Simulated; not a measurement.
# Os2Sb4Ta10P10, r2SCAN: a self-consistent calculation at fixed positions

Program: an electronic-structure code (development build), plane waves with its own PAW datasets. The cell is a stack of two films. It was generated, and needn't be a real material.

## Input

Lengths are in Å, energies in eV and positions fractional. Keys for the starting density, mixing and convergence are left out.

```yaml
crystal:
  lattice:
    - [3.336504, -0.002143, -0.005843]
    - [0.846266, 6.059567, 0.005144]
    - [-0.042471, 0.02654, 24.225149]
  atoms:
    - { symbol: Os, position: [0.992926, 0.578506, 0.117009] }
    - { symbol: Os, position: [0.528795, 0.079248, 0.258651] }
    - { symbol: Sb, position: [0.001754, 0.756653, 0.215367] }
    - { symbol: Sb, position: [0.040243, 0.380428, 0.019931] }
    - { symbol: Sb, position: [0.517454, 0.246677, 0.157337] }
    - { symbol: Sb, position: [0.531172, 0.897873, 0.079347] }
    - { symbol: Ta, position: [0.565131, 0.293869, 0.410695] }
    - { symbol: Ta, position: [0.518939, 0.453743, 0.549438] }
    - { symbol: Ta, position: [0.437875, 0.604771, 0.686805] }
    - { symbol: Ta, position: [0.350418, 0.764861, 0.822708] }
    - { symbol: Ta, position: [0.234368, 0.93155, 0.96032] }
    - { symbol: Ta, position: [0.864314, 0.759879, 0.381379] }
    - { symbol: Ta, position: [0.75684, 0.914798, 0.519038] }
    - { symbol: Ta, position: [0.690833, 0.058507, 0.648809] }
    - { symbol: Ta, position: [0.605606, 0.224311, 0.791356] }
    - { symbol: Ta, position: [0.543164, 0.360363, 0.927094] }
    - { symbol: P, position: [0.077203, 0.217199, 0.342754] }
    - { symbol: P, position: [0.055884, 0.3746, 0.481829] }
    - { symbol: P, position: [0.970967, 0.535788, 0.623221] }
    - { symbol: P, position: [0.897337, 0.69496, 0.754665] }
    - { symbol: P, position: [0.805815, 0.85476, 0.890452] }
    - { symbol: P, position: [0.39146, 0.684925, 0.308591] }
    - { symbol: P, position: [0.319155, 0.828153, 0.446458] }
    - { symbol: P, position: [0.230247, 0.988399, 0.583345] }
    - { symbol: P, position: [0.161884, 0.141133, 0.719267] }
    - { symbol: P, position: [0.080579, 0.305104, 0.856742] }
kpoints:
  mp_grid: { grid: [5, 3, 1], shift: [0.5, 0.5, 0.5] }
magnetization:
  spin_polarized: false
scf:
  occupations: { method: fermi_dirac }
  lower_state_search: "off"
hamiltonian:
  pseudopotentials: { kind: paw }
  xc: r2scan
basis:
  ecutwfc: 500
```

## Result

- Free energy: -155823.3723 eV per cell, -5993.2066 eV per atom (its zero depends on the PAW datasets)
- Energy extrapolated to zero smearing: -155823.1121 eV per cell
- Valence electrons: 272
- k-points at the start of the run: 8
- Spin: not polarised

Electrons near each atom are the smooth valence density's integral over a sphere (radii in Å: Os 1.40, Sb 1.40, Ta 1.40, P 1.39). The spheres may overlap, only waves up to 11 Å⁻¹ are summed, and the values aren't ionic charges.

| Atom | Electrons |
|---|---|
| Os 1 | 14.94 |
| Os 2 | 14.66 |
| Sb 3 | 13.18 |
| Sb 4 | 13.21 |
| Sb 5 | 13.16 |
| Sb 6 | 13.21 |
| Ta 7 | 11.34 |
| Ta 8 | 11.34 |
| Ta 9 | 11.53 |
| Ta 10 | 11.43 |
| Ta 11 | 11.12 |
| Ta 12 | 11.40 |
| Ta 13 | 11.44 |
| Ta 14 | 11.45 |
| Ta 15 | 11.40 |
| Ta 16 | 11.23 |
| P 17 | 4.72 |
| P 18 | 5.07 |
| P 19 | 5.15 |
| P 20 | 5.13 |
| P 21 | 5.10 |
| P 22 | 4.63 |
| P 23 | 5.14 |
| P 24 | 5.34 |
| P 25 | 4.96 |
| P 26 | 5.18 |

Long-wave Fourier components of the smooth valence density, as its integral over the cell times exp(-iG·r), in electrons:

| h k l | d, Å | Re | Im |
|---|---|---|---|
| 0 0 1 | 24.225 | 9.35 | -5.69 |
| 0 0 2 | 12.113 | 1.65 | -13.9 |
| 0 0 3 | 8.075 | -9.95 | -5.24 |
| 0 1 0 | 6.060 | 6.09 | 2.27 |
| 0 0 4 | 6.056 | -6.46 | 4.37 |
| 0 1 1 | 5.882 | 0.27 | -9.54 |
| 0 1 -1 | 5.876 | -9.43 | 1.99 |
| 0 1 2 | 5.424 | -5.91 | -0.25 |
| 0 1 -2 | 5.415 | -16.3 | -12.8 |
| 0 1 3 | 4.852 | 7.34 | 13.2 |
| 0 0 5 | 4.845 | 5.73 | 2.04 |
| 0 1 -3 | 4.842 | -1.42 | -20.2 |
| 0 1 4 | 4.288 | 20.3 | -7.58 |
| 0 1 -4 | 4.279 | 6.55 | -1.89 |

This state isn't known to be the ground state.
